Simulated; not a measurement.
# Dy2Cs2Se6Zn2, a composed functional: a self-consistent calculation at fixed positions

Program: an electronic-structure code (development build), plane waves with its own PAW datasets. The cell is strained, with displaced atoms. It was generated, and needn't be a real material.

## Input

Lengths are in Å, energies in eV and positions fractional. Keys for the starting density, mixing and convergence are left out.

```yaml
crystal:
  lattice:
    - [4.108173, 0.080186, -0.022866]
    - [1.900958, -7.765962, 0.105439]
    - [0.060431, 0.16174, -10.823505]
  atoms:
    - { symbol: Dy, position: [0.982458, 0.964581, 0.97071] }
    - { symbol: Dy, position: [0.988987, 0.993377, 0.490636] }
    - { symbol: Cs, position: [0.794366, 0.530902, 0.754241] }
    - { symbol: Cs, position: [0.269001, 0.461676, 0.237486] }
    - { symbol: Se, position: [0.325352, 0.297135, 0.941682] }
    - { symbol: Se, position: [0.659536, 0.758734, 0.450428] }
    - { symbol: Se, position: [0.647238, 0.729156, 0.043874] }
    - { symbol: Se, position: [0.326975, 0.25198, 0.580064] }
    - { symbol: Se, position: [0.082403, 0.86927, 0.757772] }
    - { symbol: Se, position: [0.918939, 0.121628, 0.246976] }
    - { symbol: Zn, position: [0.472676, 0.090018, 0.745818] }
    - { symbol: Zn, position: [0.538807, 0.920351, 0.257415] }
kpoints:
  mp_grid: { grid: [5, 3, 2], shift: [0.5, 0.0, 0.5] }
magnetization:
  spin_polarized: false
scf:
  occupations: { method: fermi_dirac }
  lower_state_search: standard
hamiltonian:
  pseudopotentials: { kind: paw }
  xc: { exchange: r2scan, correlation: pbe }
basis:
  ecutwfc: 500
```

## Result

- Free energy: -72127.5154 eV per cell, -6010.6263 eV per atom (its zero depends on the PAW datasets)
- Energy extrapolated to zero smearing: -72127.2518 eV per cell
- Valence electrons: 178
- k-points at the start of the run: 15
- Spin: not polarised

Electrons near each atom are the smooth valence density's integral over a sphere (radii in Å: Dy 1.40, Cs 1.40, Se 1.40, Zn 1.40). The spheres may overlap, only waves up to 11 Å⁻¹ are summed, and the values aren't ionic charges.

| Atom | Electrons |
|---|---|
| Dy 1 | 17.84 |
| Dy 2 | 17.76 |
| Cs 3 | 6.75 |
| Cs 4 | 6.72 |
| Se 5 | 14.95 |
| Se 6 | 15.18 |
| Se 7 | 15.10 |
| Se 8 | 15.18 |
| Se 9 | 15.30 |
| Se 10 | 15.13 |
| Zn 11 | 11.28 |
| Zn 12 | 11.13 |

Long-wave Fourier components of the smooth valence density, as its integral over the cell times exp(-iG·r), in electrons:

| h k l | d, Å | Re | Im |
|---|---|---|---|
| 0 0 1 | 10.819 | 1.88 | 6.47 |
| 0 1 0 | 7.799 | 56.1 | 4.84 |
| 0 1 -1 | 6.417 | -15.0 | 3.36 |
| 0 1 1 | 6.240 | -0.61 | 2.65 |
| 0 0 2 | 5.410 | 12.7 | 7.02 |
| 0 1 -2 | 4.508 | 7.59 | 1.99 |
| 0 1 2 | 4.385 | -6.98 | 17.1 |
| 1 0 0 | 4.009 | 7.50 | 1.42 |
| 1 1 0 | 3.933 | -8.08 | 8.52 |
| 0 2 0 | 3.900 | -3.25 | 12.8 |
| 1 0 1 | 3.781 | 22.7 | 1.56 |
| 1 0 -1 | 3.738 | -22.5 | -3.54 |
| 0 2 -1 | 3.704 | 8.91 | 10.4 |
| 1 1 1 | 3.699 | -12.1 | 1.42 |

This state isn't known to be the ground state.
